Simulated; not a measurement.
# CH4, a composed functional: a self-consistent calculation at fixed positions

Program: an electronic-structure code (development build), plane waves with its own PAW datasets. The system is an isolated atom, molecule or cluster in a periodic box.

## Input

Lengths are in Å, energies in eV and positions fractional. Keys for the starting density, mixing and convergence are left out.

```yaml
crystal:
  lattice:
    - [9.098095, 0.0, 0.0]
    - [0.0, 9.007512, 0.0]
    - [0.0, 0.0, 8.961751]
  atoms:
    - { symbol: C, position: [0.515581121, 0.51690772, 0.484460808] }
    - { symbol: H, position: [0.504010191, 0.567420413, 0.587255001] }
    - { symbol: H, position: [0.406559564, 0.51172068, 0.417385925] }
    - { symbol: H, position: [0.593440436, 0.589351912, 0.412744999] }
    - { symbol: H, position: [0.568947432, 0.410648088, 0.490051849] }
kpoints:
  mp_grid: { grid: [1, 1, 1], shift: [0.0, 0.0, 0.0] }
magnetization:
  spin_polarized: false
scf:
  occupations: { method: fixed }
  lower_state_search: "off"
hamiltonian:
  pseudopotentials: { kind: paw }
  xc: { exchange: { slater: 0.44, pbe: 0.56 }, correlation: pbe }
basis:
  ecutwfc: 420
```

## Result

- Free energy: -307.8172 eV per cell, -61.5634 eV per atom (its zero depends on the PAW datasets)
- Valence electrons: 8
- k-points at the start of the run: 1
- Spin: not polarised

Electrons near each atom are the smooth valence density's integral over a sphere (radii in Å: C 1.06, H 0.66). The spheres may overlap, only waves up to 11 Å⁻¹ are summed, and the values aren't ionic charges.

| Atom | Electrons |
|---|---|
| C 1 | 4.54 |
| H 2 | 0.93 |
| H 3 | 0.78 |
| H 4 | 0.79 |
| H 5 | 0.88 |

Long-wave Fourier components of the smooth valence density, as its integral over the cell times exp(-iG·r), in electrons:

| h k l | d, Å | Re | Im |
|---|---|---|---|
| 1 0 0 | 9.098 | -7.17 | 0.78 |
| 0 1 0 | 9.008 | -7.18 | 0.85 |
| 0 0 1 | 8.962 | -7.16 | -0.89 |
| 1 1 0 | 6.401 | 6.37 | -1.39 |
| 1 -1 0 | 6.401 | 6.54 | 0.14 |
| 1 0 1 | 6.385 | 6.50 | -0.02 |
| 1 0 -1 | 6.385 | 6.38 | -1.43 |
| 0 1 1 | 6.353 | 6.55 | 0.11 |
| 0 1 -1 | 6.353 | 6.34 | -1.49 |
| 1 1 1 | 5.209 | -5.85 | 0.66 |
| 1 1 -1 | 5.209 | -5.67 | 1.75 |
| 1 -1 1 | 5.209 | -5.82 | -0.76 |
| 1 -1 -1 | 5.209 | -5.89 | 0.69 |
| 2 0 0 | 4.549 | 5.17 | -1.27 |

This state isn't known to be the ground state.
